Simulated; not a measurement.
# Hf2Sb2Cu2, a composed functional: a self-consistent calculation at fixed positions

Program: an electronic-structure code (development build), plane waves with its own PAW datasets. The cell is a known structure type with other elements put in, then strained and with its atoms displaced. It was generated, and needn't be a real material.

## Input

Lengths are in Å, energies in eV and positions fractional. Keys for the starting density, mixing and convergence are left out.

```yaml
crystal:
  lattice:
    - [4.397008, 0.022554, -0.13197]
    - [-2.178972, 3.712162, 0.110857]
    - [-0.241525, 0.094827, 8.022121]
  atoms:
    - { symbol: Hf, position: [0.04656, 0.016721, 0.999889] }
    - { symbol: Hf, position: [0.004906, 0.012462, 0.51586] }
    - { symbol: Sb, position: [0.327297, 0.636582, 0.748438] }
    - { symbol: Sb, position: [0.505541, 0.23393, 0.252911] }
    - { symbol: Cu, position: [0.343451, 0.675736, 0.264894] }
    - { symbol: Cu, position: [0.669316, 0.332735, 0.724481] }
kpoints:
  mp_grid: { grid: [5, 5, 3], shift: [0.0, 0.5, 0.5] }
magnetization:
  spin_polarized: false
scf:
  occupations: { method: methfessel_paxton, width: 0.0655 }
  lower_state_search: "off"
hamiltonian:
  pseudopotentials: { kind: paw }
  xc: { exchange: r2scan, correlation: pbesol }
basis:
  ecutwfc: 500
```

## Result

- Free energy: -57776.8887 eV per cell, -9629.4815 eV per atom (its zero depends on the PAW datasets)
- Energy extrapolated to zero smearing: -57776.8889 eV per cell
- Valence electrons: 120
- k-points at the start of the run: 38
- Spin: not polarised

Electrons near each atom are the smooth valence density's integral over a sphere (radii in Å: Hf 1.40, Sb 1.40, Cu 1.40). The spheres may overlap, only waves up to 11 Å⁻¹ are summed, and the values aren't ionic charges.

| Atom | Electrons |
|---|---|
| Hf 1 | 23.75 |
| Hf 2 | 23.72 |
| Sb 3 | 13.34 |
| Sb 4 | 13.62 |
| Cu 5 | 19.00 |
| Cu 6 | 18.74 |

Long-wave Fourier components of the smooth valence density, as its integral over the cell times exp(-iG·r), in electrons:

| h k l | d, Å | Re | Im |
|---|---|---|---|
| 0 0 1 | 8.009 | -4.88 | 2.26 |
| 0 0 2 | 4.005 | -13.0 | -5.93 |
| 1 0 0 | 3.801 | 6.48 | -14.7 |
| 1 -1 0 | 3.763 | 17.5 | -3.21 |
| 0 1 0 | 3.723 | 18.1 | -5.75 |
| 1 -1 -1 | 3.493 | -5.43 | -2.84 |
| 1 0 -1 | 3.488 | 18.6 | -14.2 |
| 0 1 1 | 3.408 | 11.8 | -5.79 |
| 1 0 1 | 3.382 | -15.5 | 2.49 |
| 0 1 -1 | 3.345 | -7.94 | 6.58 |
| 1 -1 1 | 3.325 | 9.21 | -4.02 |
| 1 -1 -2 | 2.834 | 56.3 | -0.20 |
| 1 0 -2 | 2.813 | 52.8 | 4.39 |
| 0 1 2 | 2.760 | 43.4 | -3.86 |

This state isn't known to be the ground state.
